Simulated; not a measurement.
# O6AuGd3, PBE: a self-consistent calculation at fixed positions

Program: an electronic-structure code (development build), plane waves with its own PAW datasets. The cell is strained, with displaced atoms. It was generated, and needn't be a real material.

## Input

Lengths are in Å, energies in eV and positions fractional. Keys for the starting density, mixing and convergence are left out.

```yaml
crystal:
  lattice:
    - [3.630584, -0.002528, -0.003285]
    - [-0.107017, 5.531765, -0.002185]
    - [-1.563956, -0.092778, 6.809127]
  atoms:
    - { symbol: O, position: [0.138234, 0.794583, 0.813316] }
    - { symbol: O, position: [0.879561, 0.218812, 0.200811] }
    - { symbol: Au, position: [0.010255, 0.99169, 0.006338] }
    - { symbol: Gd, position: [0.98564, 0.009623, 0.480947] }
    - { symbol: O, position: [0.198839, 0.283115, 0.905373] }
    - { symbol: O, position: [0.839468, 0.701876, 0.144136] }
    - { symbol: Gd, position: [0.392924, 0.474486, 0.242935] }
    - { symbol: Gd, position: [0.563963, 0.547753, 0.74599] }
    - { symbol: O, position: [0.511105, 0.739601, 0.475838] }
    - { symbol: O, position: [0.514691, 0.245148, 0.525774] }
kpoints:
  mp_grid: { grid: [5, 3, 3], shift: [0.0, 0.0, 0.5] }
magnetization:
  spin_polarized: false
scf:
  occupations: { method: fermi_dirac }
  lower_state_search: "off"
hamiltonian:
  pseudopotentials: { kind: paw }
  xc: pbe
basis:
  ecutwfc: 420
```

## Result

- Free energy: -44538.7089 eV per cell, -4453.8709 eV per atom (its zero depends on the PAW datasets)
- Energy extrapolated to zero smearing: -44537.6228 eV per cell
- Valence electrons: 109
- k-points at the start of the run: 23
- Spin: not polarised

Electrons near each atom are the smooth valence density's integral over a sphere (radii in Å: O 0.95, Au 1.40, Gd 1.40). The spheres may overlap, only waves up to 11 Å⁻¹ are summed, and the values aren't ionic charges.

| Atom | Electrons |
|---|---|
| O 1 | 5.77 |
| O 2 | 5.74 |
| Au 3 | 18.49 |
| Gd 4 | 15.99 |
| O 5 | 5.65 |
| O 6 | 5.66 |
| Gd 7 | 16.07 |
| Gd 8 | 16.02 |
| O 9 | 5.75 |
| O 10 | 5.71 |

Long-wave Fourier components of the smooth valence density, as its integral over the cell times exp(-iG·r), in electrons:

| h k l | d, Å | Re | Im |
|---|---|---|---|
| 0 0 1 | 6.808 | 2.57 | -3.98 |
| 0 1 0 | 5.531 | 1.71 | 1.68 |
| 0 1 -1 | 4.323 | 7.47 | 1.25 |
| 0 1 1 | 4.263 | -6.95 | -0.09 |
| 1 0 0 | 3.537 | 5.49 | -2.58 |
| 1 0 -1 | 3.474 | 15.4 | 0.46 |
| 0 0 2 | 3.404 | 3.39 | 0.49 |
| 1 -1 0 | 3.011 | 43.6 | 3.24 |
| 1 -1 -1 | 2.962 | -6.45 | -2.40 |
| 1 1 0 | 2.950 | 35.8 | 1.03 |
| 1 1 -1 | 2.922 | -12.7 | -0.18 |
| 0 1 -2 | 2.917 | 39.3 | -7.04 |
| 1 0 1 | 2.884 | 15.1 | -8.88 |
| 0 1 2 | 2.881 | 39.1 | 0.15 |

This state isn't known to be the ground state.
